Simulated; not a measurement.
# Si2CdS4, r2SCAN: a self-consistent calculation at fixed positions

Program: an electronic-structure code (development build), plane waves with its own PAW datasets. The cell is a known structure type with other elements put in, at an estimated volume. It was generated, and needn't be a real material.

## Input

Lengths are in Å, energies in eV and positions fractional. Keys for the starting density, mixing and convergence are left out.

```yaml
crystal:
  lattice:
    - [0.0, 5.510199, 0.0]
    - [5.510199, 0.0, 0.0]
    - [2.755099, 2.755099, -4.97756]
  atoms:
    - { symbol: Si, position: [0.5, 0.5, 0.0] }
    - { symbol: Si, position: [0.75, 0.25, 0.5] }
    - { symbol: Cd, position: [0.0, 0.0, 0.0] }
    - { symbol: S, position: [0.4, 0.41, 0.72] }
    - { symbol: S, position: [0.59, 0.12, 0.28] }
    - { symbol: S, position: [0.88, 0.87, 0.72] }
    - { symbol: S, position: [0.13, 0.6, 0.28] }
kpoints:
  mp_grid: { grid: [4, 4, 4], shift: [0.0, 0.0, 0.0] }
magnetization:
  spin_polarized: false
scf:
  occupations: { method: fermi_dirac, width: 0.0616 }
  lower_state_search: "off"
hamiltonian:
  pseudopotentials: { kind: paw }
  xc: r2scan
basis:
  ecutwfc: 500
```

## Result

- Free energy: -13170.8388 eV per cell, -1881.5484 eV per atom (its zero depends on the PAW datasets)
- Energy extrapolated to zero smearing: -13170.7902 eV per cell
- Valence electrons: 52
- k-points at the start of the run: 14
- Spin: not polarised

Electrons near each atom are the smooth valence density's integral over a sphere (radii in Å: Si 1.40, Cd 1.40, S 1.32). The spheres may overlap, only waves up to 11 Å⁻¹ are summed, and the values aren't ionic charges.

| Atom | Electrons |
|---|---|
| Si 1 | 3.41 |
| Si 2 | 3.50 |
| Cd 3 | 18.82 |
| S 4 | 5.42 |
| S 5 | 5.42 |
| S 6 | 5.42 |
| S 7 | 5.42 |

Long-wave Fourier components of the smooth valence density, as its integral over the cell times exp(-iG·r), in electrons:

| h k l | d, Å | Re | Im |
|---|---|---|---|
| 0 0 1 | 4.978 | 13.6 | 0.00 |
| 0 1 0 | 4.821 | 13.4 | -1.83 |
| 0 1 1 | 4.821 | 13.4 | 1.83 |
| 1 0 0 | 4.821 | 13.4 | 1.83 |
| 1 0 1 | 4.821 | 13.4 | -1.83 |
| 1 -1 0 | 3.896 | 15.5 | 0.00 |
| 1 1 1 | 3.896 | 15.5 | 0.00 |
| 1 -1 1 | 3.068 | 15.7 | 10.7 |
| 1 1 0 | 3.068 | 15.7 | 10.7 |
| 1 -1 -1 | 3.068 | 15.7 | -10.7 |
| 1 1 2 | 3.068 | 15.7 | -10.7 |
| 0 1 2 | 2.843 | 12.9 | -0.85 |
| 0 1 -1 | 2.843 | 12.9 | 0.85 |
| 1 0 2 | 2.843 | 12.9 | 0.85 |

This state isn't known to be the ground state.
